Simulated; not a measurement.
# Cu4Se4, r2SCAN +U: a self-consistent calculation at fixed positions

Program: an electronic-structure code (development build), plane waves with its own PAW datasets. The cell is a slab in vacuum. It was generated, and needn't be a real material.

## Input

Lengths are in Å, energies in eV and positions fractional. Keys for the starting density, mixing and convergence are left out.

```yaml
crystal:
  lattice:
    - [3.849179, 0.0, 0.0]
    - [-1.969354, -3.300786, 0.0]
    - [0.0, 0.0, 19.925665]
  atoms:
    - { symbol: Cu, position: [0.09244, 0.969716, 0.043967], spin: 1.0 }
    - { symbol: Cu, position: [0.470191, 0.617301, 0.199038], spin: 1.0 }
    - { symbol: Cu, position: [0.761834, 0.207926, 0.353221], spin: 1.0 }
    - { symbol: Cu, position: [0.057398, 0.908597, 0.5105], spin: 1.0 }
    - { symbol: Se, position: [0.751088, 0.299152, 0.119121], spin: 0.0 }
    - { symbol: Se, position: [0.114933, 0.940458, 0.27861], spin: 0.0 }
    - { symbol: Se, position: [0.395069, 0.575597, 0.435235], spin: 0.0 }
    - { symbol: Se, position: [0.76873, 0.232959, 0.591569], spin: 0.0 }
kpoints:
  mp_grid: { grid: [5, 5, 1], shift: [0.0, 0.5, 0.0] }
magnetization:
  spin_polarized: true
scf:
  occupations: { method: fermi_dirac, width: 0.0207 }
hamiltonian:
  pseudopotentials: { kind: paw }
  xc: r2scan
  hubbard:
    projectors: all-electron-ortho-atomic
    sites: [{ species: Cu, l: d, u_eff: 1.67 }]
basis:
  ecutwfc: 500
```

## Result

- Free energy: -48434.3611 eV per cell, -6054.2951 eV per atom (its zero depends on the PAW datasets)
- Energy extrapolated to zero smearing: -48434.3578 eV per cell
- Valence electrons: 140
- k-points at the start of the run: 13
- Spin: collinear
- Total spin moment of the cell: about 0.1 μB

Electrons near each atom are the smooth valence density's integral over a sphere (radii in Å: Cu 1.40, Se 1.40). The spheres may overlap, only waves up to 11 Å⁻¹ are summed, and the values aren't ionic charges. The spin moments are the program's own, from other spheres that don't overlap.

| Atom | Electrons | Spin moment, μB |
|---|---|---|
| Cu 1 | 18.09 | -0.01 |
| Cu 2 | 18.20 | -0.02 |
| Cu 3 | 18.26 | 0.00 |
| Cu 4 | 18.21 | 0.04 |
| Se 5 | 14.94 | -0.02 |
| Se 6 | 14.96 | -0.02 |
| Se 7 | 14.93 | 0.03 |
| Se 8 | 14.69 | 0.08 |

Long-wave Fourier components of the smooth valence density, as its integral over the cell times exp(-iG·r), in electrons:

| h k l | d, Å | Re | Im |
|---|---|---|---|
| 0 0 1 | 19.926 | -25.2 | -60.8 |
| 0 0 2 | 9.963 | 17.7 | -18.2 |
| 0 0 3 | 6.642 | -7.84 | -4.22 |
| 0 0 4 | 4.981 | 1.21 | -19.8 |
| 0 0 5 | 3.985 | 2.88 | -2.90 |
| 1 -1 0 | 3.345 | 2.61 | -6.33 |
| 0 0 6 | 3.321 | 1.11 | -13.3 |
| 1 0 0 | 3.305 | 14.0 | 6.90 |
| 0 1 0 | 3.301 | 18.5 | -6.30 |
| 1 -1 1 | 3.299 | 12.6 | -15.0 |
| 1 -1 -1 | 3.299 | 5.18 | -4.27 |
| 1 0 1 | 3.261 | -2.77 | 0.48 |
| 1 0 -1 | 3.261 | -0.41 | -12.4 |
| 0 1 1 | 3.256 | 2.80 | 3.35 |

This state isn't known to be the ground state.
